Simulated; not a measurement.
# CoO2H, a composed functional: a self-consistent calculation at fixed positions

Program: an electronic-structure code (development build), plane waves with its own PAW datasets. The cell is strained, with displaced atoms. It was generated, and needn't be a real material.

## Input

Lengths are in Å, energies in eV and positions fractional. Keys for the starting density, mixing and convergence are left out.

```yaml
crystal:
  lattice:
    - [2.825266, 0.045116, 0.010306]
    - [-1.373562, 2.354387, -0.063455]
    - [-1.383764, 0.666249, 4.487676]
  atoms:
    - { symbol: Co, position: [0.066547, 0.064813, 0.99154], spin: 3.0 }
    - { symbol: O, position: [0.41288, 0.600268, 0.197108] }
    - { symbol: O, position: [0.612448, 0.412, 0.763444] }
    - { symbol: H, position: [0.482186, 0.508054, 0.507462] }
kpoints:
  mp_grid: { grid: [5, 5, 2], shift: [0, 0, 0] }
magnetization:
  spin_polarized: true
scf:
  occupations: { method: fermi_dirac, width: 0.0141 }
hamiltonian:
  pseudopotentials: { kind: paw }
  xc: { exchange: pbesol, correlation: pbesol, exx: { coeff: 0.425 } }
basis:
  ecutwfc: 420
```

## Result

The hybrid ran on the mesh above. Its free energy and density were then corrected to a 7×7×4 mesh, by adding the change that a PBEsol run showed between the two meshes.

- Free energy: -6250.0384 eV per cell, -1562.5096 eV per atom (its zero depends on the PAW datasets)
- Valence electrons: 30
- k-points at the start of the run: 26
- Spin: collinear, with every site's spin moment under 0.01 μB

Electrons near each atom are the smooth valence density's integral over a sphere (radii in Å: Co 1.39, O 0.95, H 0.66). The spheres may overlap, only waves up to 11 Å⁻¹ are summed, and the values aren't ionic charges.

| Atom | Electrons |
|---|---|
| Co 1 | 18.42 |
| O 2 | 5.92 |
| O 3 | 5.89 |
| H 4 | 0.71 |

Long-wave Fourier components of the smooth valence density, as the integral over the cell of the density times exp(-iG·r), in electrons:

| h k l | d, Å | Re | Im |
|---|---|---|---|
| 0 0 1 | 4.508 | 15.9 | 1.07 |
| 1 0 0 | 2.416 | 3.51 | -4.02 |
| 0 1 0 | 2.357 | 3.40 | -4.01 |
| 1 -1 -1 | 2.344 | 4.24 | 0.27 |
| 1 0 -1 | 2.327 | 12.8 | -5.42 |
| 1 -1 0 | 2.278 | 13.4 | -0.17 |
| 0 0 2 | 2.254 | 4.45 | -0.51 |
| 0 1 1 | 2.207 | 12.6 | -3.34 |
| 0 1 -1 | 1.988 | 4.53 | -3.55 |
| 1 0 1 | 1.974 | 4.66 | -3.60 |
| 1 -1 -2 | 1.925 | 5.61 | 0.12 |
| 1 0 -2 | 1.837 | 12.3 | -6.17 |
| 1 -1 1 | 1.821 | 13.7 | 0.79 |
| 0 1 2 | 1.744 | 12.5 | -1.44 |

This state isn't known to be the ground state. A hybrid can settle in a wrong state on a partly filled d or f shell, so these values are doubtful.
